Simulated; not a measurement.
# Th2Br8, PBE: a self-consistent calculation at fixed positions

Program: an electronic-structure code (development build), plane waves with its own PAW datasets. The cell is a known structure type with other elements put in, then strained and with its atoms displaced. It was generated, and needn't be a real material.

## Input

Lengths are in Å, energies in eV and positions fractional. Keys for the starting density, mixing and convergence are left out.

```yaml
crystal:
  lattice:
    - [-4.513514, 4.483916, 3.857792]
    - [4.618636, -4.379868, 3.859011]
    - [4.462866, 4.329221, -3.739729]
  atoms:
    - { symbol: Th, position: [0.112935, 0.875604, 0.263136] }
    - { symbol: Th, position: [0.868546, 0.122955, 0.736471] }
    - { symbol: Br, position: [0.403274, 0.846015, 0.606252] }
    - { symbol: Br, position: [0.829291, 0.738431, 0.443693] }
    - { symbol: Br, position: [0.689223, 0.773009, 0.952684] }
    - { symbol: Br, position: [0.782807, 0.369893, 0.055994] }
    - { symbol: Br, position: [0.622304, 0.204672, 0.468479] }
    - { symbol: Br, position: [0.192269, 0.667046, 0.956031] }
    - { symbol: Br, position: [0.227792, 0.171534, 0.001147] }
    - { symbol: Br, position: [0.179077, 0.223689, 0.562097] }
kpoints:
  mp_grid: { grid: [3, 3, 3], shift: [0.5, 0.5, 0.5] }
magnetization:
  spin_polarized: false
scf:
  occupations: { method: fermi_dirac }
  lower_state_search: "off"
hamiltonian:
  pseudopotentials: { kind: paw }
  xc: pbe
basis:
  ecutwfc: 420
```

## Result

- Free energy: -48747.8691 eV per cell, -4874.7869 eV per atom (its zero depends on the PAW datasets)
- Energy extrapolated to zero smearing: -48747.8691 eV per cell
- Valence electrons: 80
- k-points at the start of the run: 14
- Spin: not polarised

Electrons near each atom are the smooth valence density's integral over a sphere (radii in Å: Th 1.40, Br 1.40). The spheres may overlap, only waves up to 11 Å⁻¹ are summed, and the values aren't ionic charges.

| Atom | Electrons |
|---|---|
| Th 1 | 8.58 |
| Th 2 | 8.61 |
| Br 3 | 6.21 |
| Br 4 | 6.21 |
| Br 5 | 6.10 |
| Br 6 | 6.12 |
| Br 7 | 6.23 |
| Br 8 | 6.15 |
| Br 9 | 6.21 |
| Br 10 | 6.26 |

Long-wave Fourier components of the smooth valence density, as its integral over the cell times exp(-iG·r), in electrons:

| h k l | d, Å | Re | Im |
|---|---|---|---|
| 1 -1 0 | 6.360 | 0.17 | -3.51 |
| 0 0 1 | 6.285 | -0.02 | 3.84 |
| 0 1 0 | 5.958 | 14.2 | 0.82 |
| 1 0 0 | 5.883 | 10.5 | 1.29 |
| 1 0 -1 | 5.801 | 7.07 | 1.50 |
| 0 1 -1 | 5.727 | -15.7 | -0.26 |
| 1 -1 -1 | 4.539 | 17.8 | 2.22 |
| 1 -1 1 | 4.405 | -18.0 | 0.21 |
| 1 1 -1 | 3.856 | -1.80 | -1.69 |
| 0 1 1 | 3.616 | -1.28 | 3.99 |
| 1 -2 0 | 3.606 | 1.37 | 1.83 |
| 2 -1 -1 | 3.572 | -4.98 | 0.94 |
| 1 0 1 | 3.564 | 0.86 | -3.25 |
| 2 -1 0 | 3.557 | 3.06 | -3.07 |

This state isn't known to be the ground state.
